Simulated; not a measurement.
# SrO4, revPBE: a self-consistent calculation at fixed positions

Program: an electronic-structure code (development build), plane waves with its own PAW datasets. The cell is a known structure type with other elements put in, then strained and with its atoms displaced. It was generated, and needn't be a real material.

## Input

Lengths are in Å, energies in eV and positions fractional. Keys for the starting density, mixing and convergence are left out.

```yaml
crystal:
  lattice:
    - [3.777071, -0.009372, -0.071827]
    - [-0.009372, 3.818547, 0.066706]
    - [-0.071827, 0.066706, 3.813283]
  atoms:
    - { symbol: Sr, position: [0.025888, 0.974994, 0.981524] }
    - { symbol: O, position: [0.500909, 0.471986, 0.479554] }
    - { symbol: O, position: [0.485868, 0.491705, 0.026113] }
    - { symbol: O, position: [0.009214, 0.488408, 0.50136] }
    - { symbol: O, position: [0.511997, 0.999784, 0.522334] }
kpoints:
  mp_grid: { grid: [5, 5, 5], shift: [0.0, 0.5, 0.5] }
magnetization:
  spin_polarized: false
scf:
  occupations: { method: fermi_dirac }
  lower_state_search: "off"
hamiltonian:
  pseudopotentials: { kind: paw }
  xc: revpbe
basis:
  ecutwfc: 420
```

## Result

- Free energy: -5815.3959 eV per cell, -1163.0792 eV per atom (its zero depends on the PAW datasets)
- Energy extrapolated to zero smearing: -5815.3466 eV per cell
- Valence electrons: 34
- k-points at the start of the run: 63
- Spin: not polarised

Electrons near each atom are the smooth valence density's integral over a sphere (radii in Å: Sr 1.40, O 0.95). The spheres may overlap, only waves up to 11 Å⁻¹ are summed, and the values aren't ionic charges.

| Atom | Electrons |
|---|---|
| Sr 1 | 8.09 |
| O 2 | 5.25 |
| O 3 | 5.43 |
| O 4 | 5.40 |
| O 5 | 5.42 |

Long-wave Fourier components of the smooth valence density, as its integral over the cell times exp(-iG·r), in electrons:

| h k l | d, Å | Re | Im |
|---|---|---|---|
| 0 1 0 | 3.817 | -3.59 | -0.48 |
| 0 0 1 | 3.809 | -3.66 | 0.04 |
| 1 0 0 | 3.775 | -3.69 | -1.28 |
| 0 1 1 | 2.744 | 3.57 | 3.55 |
| 1 0 -1 | 2.733 | 3.77 | -2.21 |
| 1 -1 0 | 2.689 | 3.48 | -0.96 |
| 1 1 0 | 2.679 | 3.60 | 1.41 |
| 0 1 -1 | 2.651 | 3.72 | -0.77 |
| 1 0 1 | 2.632 | 3.50 | -0.03 |
| 1 -1 -1 | 2.252 | 9.76 | 0.19 |
| 1 1 -1 | 2.194 | 9.45 | 0.81 |
| 1 1 1 | 2.189 | 9.62 | -1.34 |
| 1 -1 1 | 2.146 | 9.12 | -1.92 |
| 0 2 0 | 1.908 | 12.6 | 2.20 |

This state isn't known to be the ground state.
